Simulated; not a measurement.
# Yb2Ge4, PBE +U: a self-consistent calculation at fixed positions

Program: an electronic-structure code (development build), plane waves with its own PAW datasets. The cell is a known structure type with other elements put in, at an estimated volume. It was generated, and needn't be a real material.

## Input

Lengths are in Å, energies in eV and positions fractional. Keys for the starting density, mixing and convergence are left out.

```yaml
crystal:
  lattice:
    - [0.0, 6.99858229, 0.0]
    - [4.04063462, 0.0, 0.0]
    - [0.0, 0.0, 4.03086439]
  atoms:
    - { symbol: Yb, position: [0.0, 0.0, 0.0] }
    - { symbol: Yb, position: [0.5, 0.5, 0.0] }
    - { symbol: Ge, position: [0.33335, 0.99995, 0.5] }
    - { symbol: Ge, position: [0.83335, 0.49995, 0.5] }
    - { symbol: Ge, position: [0.16665, 0.49995, 0.5] }
    - { symbol: Ge, position: [0.66665, 0.99995, 0.5] }
kpoints:
  mp_grid: { grid: [3, 5, 5], shift: [0.5, 0.5, 0.5] }
magnetization:
  spin_polarized: true
scf:
  occupations: { method: cold, width: 0.0222 }
hamiltonian:
  pseudopotentials: { kind: paw }
  xc: pbe
  hubbard:
    projectors: all-electron-ortho-atomic
    sites: [{ species: Yb, l: f, u_eff: 4.38 }]
basis:
  ecutwfc: 420
```

## Result

- Free energy: -44770.4600 eV per cell, -7461.7433 eV per atom (its zero depends on the PAW datasets)
- Energy extrapolated to zero smearing: -44770.4601 eV per cell
- Valence electrons: 104
- k-points at the start of the run: 38 (the crystal's symmetry wasn't imposed)
- Spin: collinear, with every site's spin moment under 0.01 μB

Electrons near each atom are the smooth valence density's integral over a sphere (radii in Å: Yb 1.40, Ge 1.40). The spheres may overlap, only waves up to 11 Å⁻¹ are summed, and the values aren't ionic charges.

| Atom | Electrons |
|---|---|
| Yb 1 | 22.17 |
| Yb 2 | 22.17 |
| Ge 3 | 13.29 |
| Ge 4 | 13.29 |
| Ge 5 | 13.29 |
| Ge 6 | 13.29 |

Long-wave Fourier components of the smooth valence density, as its integral over the cell times exp(-iG·r), in electrons:

| h k l | d, Å | Re | Im |
|---|---|---|---|
| 0 0 1 | 4.031 | -6.37 | 0.00 |
| 1 1 0 | 3.499 | 14.8 | -0.01 |
| 1 -1 0 | 3.499 | 14.8 | 0.01 |
| 2 0 0 | 3.499 | 14.8 | 0.00 |
| 1 1 1 | 2.643 | 48.3 | 0.01 |
| 1 1 -1 | 2.643 | 48.3 | 0.01 |
| 1 -1 1 | 2.643 | 48.3 | -0.01 |
| 1 -1 -1 | 2.643 | 48.3 | -0.01 |
| 2 0 1 | 2.643 | 48.3 | 0.00 |
| 2 0 -1 | 2.643 | 48.3 | 0.00 |
| 0 2 0 | 2.020 | 53.5 | 0.02 |
| 3 1 0 | 2.020 | 53.6 | 0.01 |
| 3 -1 0 | 2.020 | 53.6 | -0.01 |
| 0 0 2 | 2.015 | 53.3 | 0.00 |

This state isn't known to be the ground state.
